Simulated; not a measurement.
# Rh4O8H4, PBE: a self-consistent calculation at fixed positions

Program: an electronic-structure code (development build), plane waves with its own PAW datasets. The cell is a known structure type with other elements put in, at an estimated volume. It was generated, and needn't be a real material.

## Input

Lengths are in Å, energies in eV and positions fractional. Keys for the starting density, mixing and convergence are left out.

```yaml
crystal:
  lattice:
    - [0.0, 5.09848382, 0.0]
    - [-1.47180689, 2.54924191, 9.07829289]
    - [1.47180689, 2.54924191, 9.07829289]
  atoms:
    - { symbol: Rh, position: [0.0, 0.0, 0.0], spin: 1.0 }
    - { symbol: Rh, position: [0.5, 0.5, 0.5], spin: 1.0 }
    - { symbol: Rh, position: [0.25, 0.75, 0.75], spin: 1.0 }
    - { symbol: Rh, position: [0.75, 0.25, 0.25], spin: 1.0 }
    - { symbol: O, position: [0.279485, 0.053855, 0.053845] }
    - { symbol: O, position: [0.779485, 0.553855, 0.553845] }
    - { symbol: O, position: [0.362815, 0.303855, 0.303845] }
    - { symbol: O, position: [0.862815, 0.803855, 0.803845] }
    - { symbol: O, position: [0.137185, 0.196155, 0.196145] }
    - { symbol: O, position: [0.637185, 0.696155, 0.696145] }
    - { symbol: O, position: [0.22052, 0.44615, 0.44615] }
    - { symbol: O, position: [0.72052, 0.94615, 0.94615] }
    - { symbol: H, position: [0.208335, 0.125005, 0.124995] }
    - { symbol: H, position: [0.708335, 0.625005, 0.624995] }
    - { symbol: H, position: [0.291665, 0.375005, 0.374995] }
    - { symbol: H, position: [0.791665, 0.875005, 0.874995] }
kpoints:
  mp_grid: { grid: [4, 6, 6], shift: [0.5, 0.0, 0.0] }
magnetization:
  spin_polarized: true
scf:
  occupations: { method: fermi_dirac, width: 0.0245 }
hamiltonian:
  pseudopotentials: { kind: paw }
  xc: pbe
basis:
  ecutwfc: 420
```

## Result

- Free energy: -30205.1204 eV per cell, -1887.8200 eV per atom (its zero depends on the PAW datasets)
- Energy extrapolated to zero smearing: -30205.1204 eV per cell
- Valence electrons: 120
- k-points at the start of the run: 42
- Spin: collinear, with every site's spin moment under 0.01 μB

Electrons near each atom are the smooth valence density's integral over a sphere (radii in Å: Rh 1.40, O 0.95, H 0.66). The spheres may overlap, only waves up to 11 Å⁻¹ are summed, and the values aren't ionic charges.

| Atom | Electrons |
|---|---|
| Rh 1 | 17.32 |
| Rh 2 | 17.32 |
| Rh 3 | 17.32 |
| Rh 4 | 17.32 |
| O 5 | 5.84 |
| O 6 | 5.84 |
| O 7 | 5.84 |
| O 8 | 5.84 |
| O 9 | 5.84 |
| O 10 | 5.84 |
| O 11 | 5.84 |
| O 12 | 5.84 |
| H 13 | 0.68 |
| H 14 | 0.68 |
| H 15 | 0.68 |
| H 16 | 0.68 |

Long-wave Fourier components of the smooth valence density, as the integral over the cell of the density times exp(-iG·r), in electrons:

| h k l | d, Å | Re | Im |
|---|---|---|---|
| 0 2 2 | 4.539 | 60.4 | 0.00 |
| 1 0 1 | 2.549 | 20.2 | 0.00 |
| 1 1 0 | 2.549 | 20.2 | 0.00 |
| 2 1 1 | 2.549 | 20.2 | 0.00 |
| 1 0 -1 | 2.454 | 18.0 | 0.00 |
| 1 1 2 | 2.454 | -18.0 | 0.00 |
| 1 2 1 | 2.454 | -18.0 | 0.00 |
| 1 -1 0 | 2.454 | 18.0 | 0.00 |
| 2 0 0 | 2.454 | -18.0 | 0.00 |
| 2 2 2 | 2.454 | 18.0 | 0.00 |
| 0 4 4 | 2.270 | 7.82 | 0.00 |
| 1 2 3 | 2.223 | 29.0 | 0.00 |
| 1 3 2 | 2.223 | 29.0 | 0.00 |
| 1 -2 -1 | 2.223 | 29.0 | 0.00 |

This state isn't known to be the ground state.
